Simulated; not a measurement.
# Sr2H2I2, PBE: a self-consistent calculation at fixed positions

Program: an electronic-structure code (development build), plane waves with its own PAW datasets. The cell is a known structure type with other elements put in, at an estimated volume. It was generated, and needn't be a real material.

## Input

Lengths are in Å, energies in eV and positions fractional. Keys for the starting density, mixing and convergence are left out.

```yaml
crystal:
  lattice:
    - [4.71909, 0.0, 0.0]
    - [0.0, 4.71909, 0.0]
    - [0.0, 0.0, 7.689536]
  atoms:
    - { symbol: Sr, position: [0.0, 0.5, 0.19] }
    - { symbol: Sr, position: [0.5, 0.0, 0.81] }
    - { symbol: H, position: [0.0, 0.0, 0.0] }
    - { symbol: H, position: [0.5, 0.5, 0.0] }
    - { symbol: I, position: [0.0, 0.5, 0.68] }
    - { symbol: I, position: [0.5, 0.0, 0.32] }
kpoints:
  mp_grid: { grid: [4, 4, 3], shift: [0.0, 0.0, 0.5] }
magnetization:
  spin_polarized: false
scf:
  occupations: { method: gaussian, width: 0.0836 }
  lower_state_search: "off"
hamiltonian:
  pseudopotentials: { kind: paw }
  xc: pbe
basis:
  ecutwfc: 420
```

## Result

- Free energy: -22152.4764 eV per cell, -3692.0794 eV per atom (its zero depends on the PAW datasets)
- Energy extrapolated to zero smearing: -22152.4764 eV per cell
- Valence electrons: 56
- k-points at the start of the run: 12
- Spin: not polarised

Electrons near each atom are the smooth valence density's integral over a sphere (radii in Å: Sr 1.40, H 0.66, I 1.40). The spheres may overlap, only waves up to 11 Å⁻¹ are summed, and the values aren't ionic charges.

| Atom | Electrons |
|---|---|
| Sr 1 | 7.92 |
| Sr 2 | 7.92 |
| H 3 | 0.60 |
| H 4 | 0.60 |
| I 5 | 15.13 |
| I 6 | 15.13 |

Long-wave Fourier components of the smooth valence density, as its integral over the cell times exp(-iG·r), in electrons:

| h k l | d, Å | Re | Im |
|---|---|---|---|
| 0 0 1 | 7.689 | -4.90 | 0.00 |
| 0 1 1 | 4.022 | 0.00 | -11.4 |
| 0 1 -1 | 4.022 | 0.00 | 11.4 |
| 1 0 1 | 4.022 | 0.00 | 11.4 |
| 1 0 -1 | 4.022 | 0.00 | -11.4 |
| 0 0 2 | 3.845 | -22.1 | 0.00 |
| 1 1 0 | 3.337 | -30.6 | 0.00 |
| 1 -1 0 | 3.337 | -30.6 | 0.00 |
| 1 1 1 | 3.061 | 6.96 | 0.00 |
| 1 1 -1 | 3.061 | 6.96 | 0.00 |
| 1 -1 1 | 3.061 | 6.96 | 0.00 |
| 1 -1 -1 | 3.061 | 6.96 | 0.00 |
| 0 1 2 | 2.981 | 0.00 | 21.8 |
| 0 1 -2 | 2.981 | 0.00 | -21.8 |

This state isn't known to be the ground state.
